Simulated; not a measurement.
# Ce2As2I2O2, r2SCAN +U: a self-consistent calculation at fixed positions

Program: an electronic-structure code (development build), plane waves with its own PAW datasets. The cell is a known structure type with other elements put in, at an estimated volume. It was generated, and needn't be a real material.

## Input

Lengths are in Å, energies in eV and positions fractional. Keys for the starting density, mixing and convergence are left out.

```yaml
crystal:
  lattice:
    - [4.480815, 0.0, 0.0]
    - [0.0, 4.480815, 0.0]
    - [0.0, 0.0, 9.806468]
  atoms:
    - { symbol: Ce, position: [0.25, 0.25, 0.1239] }
    - { symbol: Ce, position: [0.75, 0.75, 0.8761] }
    - { symbol: As, position: [0.25, 0.25, 0.6951] }
    - { symbol: As, position: [0.75, 0.75, 0.3049] }
    - { symbol: I, position: [0.75, 0.25, 0.5] }
    - { symbol: I, position: [0.25, 0.75, 0.5] }
    - { symbol: O, position: [0.75, 0.25, 0.0] }
    - { symbol: O, position: [0.25, 0.75, 0.0] }
kpoints:
  mp_grid: { grid: [4, 4, 2], shift: [0.5, 0.5, 0.5] }
magnetization:
  spin_polarized: false
scf:
  occupations: { method: fermi_dirac }
hamiltonian:
  pseudopotentials: { kind: paw }
  xc: r2scan
  hubbard:
    projectors: all-electron-ortho-atomic
    sites: [{ species: I, l: p, u_eff: 4.11 }]
basis:
  ecutwfc: 500
```

## Result

- Free energy: -39100.0767 eV per cell, -4887.5096 eV per atom (its zero depends on the PAW datasets)
- Energy extrapolated to zero smearing: -39099.8432 eV per cell
- Valence electrons: 100
- k-points at the start of the run: 3
- Spin: not polarised

Electrons near each atom are the smooth valence density's integral over a sphere (radii in Å: Ce 1.40, As 1.40, I 1.40, O 0.95). The spheres may overlap, only waves up to 11 Å⁻¹ are summed, and the values aren't ionic charges.

| Atom | Electrons |
|---|---|
| Ce 1 | 9.08 |
| Ce 2 | 9.08 |
| As 3 | 13.80 |
| As 4 | 13.80 |
| I 5 | 15.19 |
| I 6 | 15.19 |
| O 7 | 5.59 |
| O 8 | 5.59 |

Eigenvalues of the Hubbard occupation matrices (for one spin):

- I 5 5p: 0.75 0.86 0.86
- I 6 5p: 0.75 0.86 0.86

Long-wave Fourier components of the smooth valence density, as its integral over the cell times exp(-iG·r), in electrons:

| h k l | d, Å | Re | Im |
|---|---|---|---|
| 0 0 1 | 9.806 | -14.8 | 0.00 |
| 0 0 2 | 4.903 | 19.2 | 0.00 |
| 0 1 1 | 4.075 | 12.9 | 0.00 |
| 0 1 -1 | 4.075 | -12.9 | 0.00 |
| 1 0 1 | 4.075 | 12.9 | 0.00 |
| 1 0 -1 | 4.075 | -12.9 | 0.00 |
| 0 1 2 | 3.308 | -24.0 | 0.00 |
| 0 1 -2 | 3.308 | 24.0 | 0.00 |
| 1 0 2 | 3.308 | -24.0 | 0.00 |
| 1 0 -2 | 3.308 | 24.0 | 0.00 |
| 0 0 3 | 3.269 | -1.30 | 0.00 |
| 1 1 0 | 3.168 | 0.12 | 0.00 |
| 1 -1 0 | 3.168 | -0.12 | 0.00 |
| 1 1 1 | 3.015 | -10.9 | 0.00 |

This state isn't known to be the ground state.
